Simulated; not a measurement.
# P2BaCo2, r2SCAN: a self-consistent calculation at fixed positions

Program: an electronic-structure code (development build), plane waves with its own PAW datasets. The cell is a known structure type with other elements put in, then strained and with its atoms displaced. It was generated, and needn't be a real material.

## Input

Lengths are in Å, energies in eV and positions fractional. Keys for the starting density, mixing and convergence are left out.

```yaml
crystal:
  lattice:
    - [0.030494, 3.91252, 0.004108]
    - [3.854678, 0.030494, 0.023307]
    - [1.906924, 1.965221, -5.943111]
  atoms:
    - { symbol: P, position: [0.334801, 0.351062, 0.29024] }
    - { symbol: P, position: [0.639317, 0.654053, 0.696606] }
    - { symbol: Ba, position: [0.999314, 0.991199, 0.998351] }
    - { symbol: Co, position: [0.767283, 0.238493, 0.492953] }
    - { symbol: Co, position: [0.249117, 0.755666, 0.500062] }
kpoints:
  mp_grid: { grid: [5, 5, 3], shift: [0.0, 0.0, 0.0] }
magnetization:
  spin_polarized: false
scf:
  occupations: { method: fermi_dirac }
  lower_state_search: "off"
hamiltonian:
  pseudopotentials: { kind: paw }
  xc: r2scan
basis:
  ecutwfc: 500
```

## Result

- Free energy: -17749.6407 eV per cell, -3549.9281 eV per atom (its zero depends on the PAW datasets)
- Energy extrapolated to zero smearing: -17749.5610 eV per cell
- Valence electrons: 54
- k-points at the start of the run: 38
- Spin: not polarised

Electrons near each atom are the smooth valence density's integral over a sphere (radii in Å: P 1.39, Ba 1.40, Co 1.39). The spheres may overlap, only waves up to 11 Å⁻¹ are summed, and the values aren't ionic charges.

| Atom | Electrons |
|---|---|
| P 1 | 4.82 |
| P 2 | 4.84 |
| Ba 3 | 7.40 |
| Co 4 | 17.04 |
| Co 5 | 17.02 |

Long-wave Fourier components of the smooth valence density, as its integral over the cell times exp(-iG·r), in electrons:

| h k l | d, Å | Re | Im |
|---|---|---|---|
| 0 0 1 | 5.957 | -26.2 | -0.71 |
| 1 0 0 | 3.719 | 3.35 | -0.31 |
| 1 0 1 | 3.715 | 0.59 | -0.30 |
| 0 1 0 | 3.680 | 3.20 | 0.34 |
| 0 1 1 | 3.654 | -0.60 | 0.15 |
| 0 0 2 | 2.978 | 25.4 | 0.92 |
| 1 0 -1 | 2.790 | 3.78 | 0.24 |
| 1 0 2 | 2.784 | 5.91 | 0.53 |
| 0 1 -1 | 2.782 | 4.89 | -0.03 |
| 1 1 1 | 2.767 | -18.3 | 0.81 |
| 0 1 2 | 2.749 | 7.83 | 0.54 |
| 1 -1 0 | 2.724 | -18.1 | 1.83 |
| 1 1 0 | 2.519 | 24.4 | -0.69 |
| 1 1 2 | 2.500 | 24.5 | 0.34 |

This state isn't known to be the ground state.
